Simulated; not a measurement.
# V4Co4Si3, a composed functional: a self-consistent calculation at fixed positions

Program: an electronic-structure code (development build), plane waves with its own PAW datasets. The cell is a crystal's, with a point defect. It was generated, and needn't be a real material.

## Input

Lengths are in Å, energies in eV and positions fractional. Keys for the starting density, mixing and convergence are left out.

```yaml
crystal:
  lattice:
    - [5.954941, 0.131317, 0.072488]
    - [0.079325, 3.646518, 0.001605]
    - [0.083475, 0.00306, 7.161774]
  atoms:
    - { symbol: V, position: [0.029275, 0.256414, 0.816246] }
    - { symbol: V, position: [0.46838, 0.76436, 0.316279] }
    - { symbol: V, position: [0.521136, 0.264652, 0.681831] }
    - { symbol: V, position: [0.964297, 0.729093, 0.191191] }
    - { symbol: Co, position: [0.161261, 0.242045, 0.434505] }
    - { symbol: Co, position: [0.352068, 0.771291, 0.938317] }
    - { symbol: Co, position: [0.662068, 0.277405, 0.058424] }
    - { symbol: Co, position: [0.84478, 0.733214, 0.570207] }
    - { symbol: Si, position: [0.267413, 0.242072, 0.120017] }
    - { symbol: Si, position: [0.226278, 0.76988, 0.617314] }
    - { symbol: Si, position: [0.768271, 0.236852, 0.364407] }
kpoints:
  mp_grid: { grid: [3, 5, 3], shift: [0.5, 0.5, 0.5] }
magnetization:
  spin_polarized: false
scf:
  occupations: { method: fermi_dirac }
  lower_state_search: "off"
hamiltonian:
  pseudopotentials: { kind: paw }
  xc: { exchange: rpbe, correlation: lda }
basis:
  ecutwfc: 420
```

## Result

- Free energy: -34364.6261 eV per cell, -3124.0569 eV per atom (its zero depends on the PAW datasets)
- Energy extrapolated to zero smearing: -34364.3867 eV per cell
- Valence electrons: 132
- k-points at the start of the run: 23
- Spin: not polarised

Electrons near each atom are the smooth valence density's integral over a sphere (radii in Å: V 1.40, Co 1.39, Si 1.40). The spheres may overlap, only waves up to 11 Å⁻¹ are summed, and the values aren't ionic charges.

| Atom | Electrons |
|---|---|
| V 1 | 11.97 |
| V 2 | 12.18 |
| V 3 | 11.96 |
| V 4 | 12.14 |
| Co 5 | 17.17 |
| Co 6 | 16.91 |
| Co 7 | 16.70 |
| Co 8 | 16.83 |
| Si 9 | 3.96 |
| Si 10 | 4.01 |
| Si 11 | 3.90 |

Long-wave Fourier components of the smooth valence density, as its integral over the cell times exp(-iG·r), in electrons:

| h k l | d, Å | Re | Im |
|---|---|---|---|
| 0 0 1 | 7.160 | -2.20 | -2.01 |
| 1 0 0 | 5.949 | -0.24 | -2.74 |
| 1 0 1 | 4.630 | -13.2 | -0.07 |
| 1 0 -1 | 4.523 | -15.6 | 0.14 |
| 0 1 0 | 3.644 | -2.46 | -1.72 |
| 0 0 2 | 3.580 | 12.4 | -1.34 |
| 0 1 1 | 3.248 | 8.33 | -1.32 |
| 0 1 -1 | 3.247 | -9.39 | -1.10 |
| 1 1 0 | 3.170 | -1.65 | -6.10 |
| 1 0 2 | 3.100 | 29.7 | -0.81 |
| 1 -1 0 | 3.049 | -1.63 | -4.96 |
| 1 0 -2 | 3.036 | -33.4 | 0.32 |
| 2 0 0 | 2.975 | 8.01 | 3.00 |
| 1 1 1 | 2.912 | 32.6 | -1.93 |

This state isn't known to be the ground state.
